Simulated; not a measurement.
# Fe4S8, PBE: a self-consistent calculation at fixed positions

Program: an electronic-structure code (development build), plane waves with its own PAW datasets. The cell is a known structure type with other elements put in, then strained and with its atoms displaced. It was generated, and needn't be a real material.

## Input

Lengths are in Å, energies in eV and positions fractional. Keys for the starting density, mixing and convergence are left out.

```yaml
crystal:
  lattice:
    - [5.500518, 0.04242, 0.010911]
    - [0.04242, 5.601048, 0.045733]
    - [0.010911, 0.045733, 5.604322]
  atoms:
    - { symbol: Fe, position: [0.971935, 0.971558, 0.948706] }
    - { symbol: Fe, position: [0.464282, 0.961275, 0.504096] }
    - { symbol: Fe, position: [0.490841, 0.507564, 0.973584] }
    - { symbol: Fe, position: [0.951973, 0.463586, 0.4896] }
    - { symbol: S, position: [0.399664, 0.38125, 0.403561] }
    - { symbol: S, position: [0.072834, 0.618501, 0.881457] }
    - { symbol: S, position: [0.950288, 0.093254, 0.580036] }
    - { symbol: S, position: [0.622642, 0.889711, 0.118343] }
    - { symbol: S, position: [0.580558, 0.615864, 0.592067] }
    - { symbol: S, position: [0.824757, 0.372522, 0.158388] }
    - { symbol: S, position: [0.14134, 0.85941, 0.384414] }
    - { symbol: S, position: [0.394192, 0.107635, 0.896202] }
kpoints:
  mp_grid: { grid: [3, 3, 3], shift: [0.0, 0.0, 0.5] }
magnetization:
  spin_polarized: false
scf:
  occupations: { method: fermi_dirac }
  lower_state_search: "off"
hamiltonian:
  pseudopotentials: { kind: paw }
  xc: pbe
basis:
  ecutwfc: 420
```

## Result

- Free energy: -25139.4761 eV per cell, -2094.9563 eV per atom (its zero depends on the PAW datasets)
- Energy extrapolated to zero smearing: -25139.3901 eV per cell
- Valence electrons: 112
- k-points at the start of the run: 14
- Spin: not polarised

Electrons near each atom are the smooth valence density's integral over a sphere (radii in Å: Fe 1.40, S 1.32). The spheres may overlap, only waves up to 11 Å⁻¹ are summed, and the values aren't ionic charges.

| Atom | Electrons |
|---|---|
| Fe 1 | 16.24 |
| Fe 2 | 16.48 |
| Fe 3 | 15.98 |
| Fe 4 | 16.33 |
| S 5 | 5.58 |
| S 6 | 5.45 |
| S 7 | 5.79 |
| S 8 | 5.56 |
| S 9 | 5.90 |
| S 10 | 5.54 |
| S 11 | 5.80 |
| S 12 | 5.46 |

Long-wave Fourier components of the smooth valence density, as its integral over the cell times exp(-iG·r), in electrons:

| h k l | d, Å | Re | Im |
|---|---|---|---|
| 0 0 1 | 5.604 | -3.03 | 4.38 |
| 0 1 0 | 5.600 | 0.18 | 4.29 |
| 1 0 0 | 5.500 | -1.60 | 2.55 |
| 0 1 1 | 3.994 | -1.63 | 5.82 |
| 1 1 0 | 3.954 | 4.05 | -8.43 |
| 1 0 1 | 3.933 | 1.10 | 4.25 |
| 0 1 -1 | 3.929 | 2.29 | -0.59 |
| 1 0 -1 | 3.918 | -2.93 | 0.82 |
| 1 -1 0 | 3.894 | 0.36 | -1.73 |
| 1 1 1 | 3.253 | 30.7 | 21.2 |
| 1 -1 -1 | 3.211 | 37.0 | -7.11 |
| 1 1 -1 | 3.209 | 35.0 | 12.5 |
| 1 -1 1 | 3.185 | 36.4 | 8.04 |
| 0 0 2 | 2.802 | 44.3 | 11.7 |

This state isn't known to be the ground state.
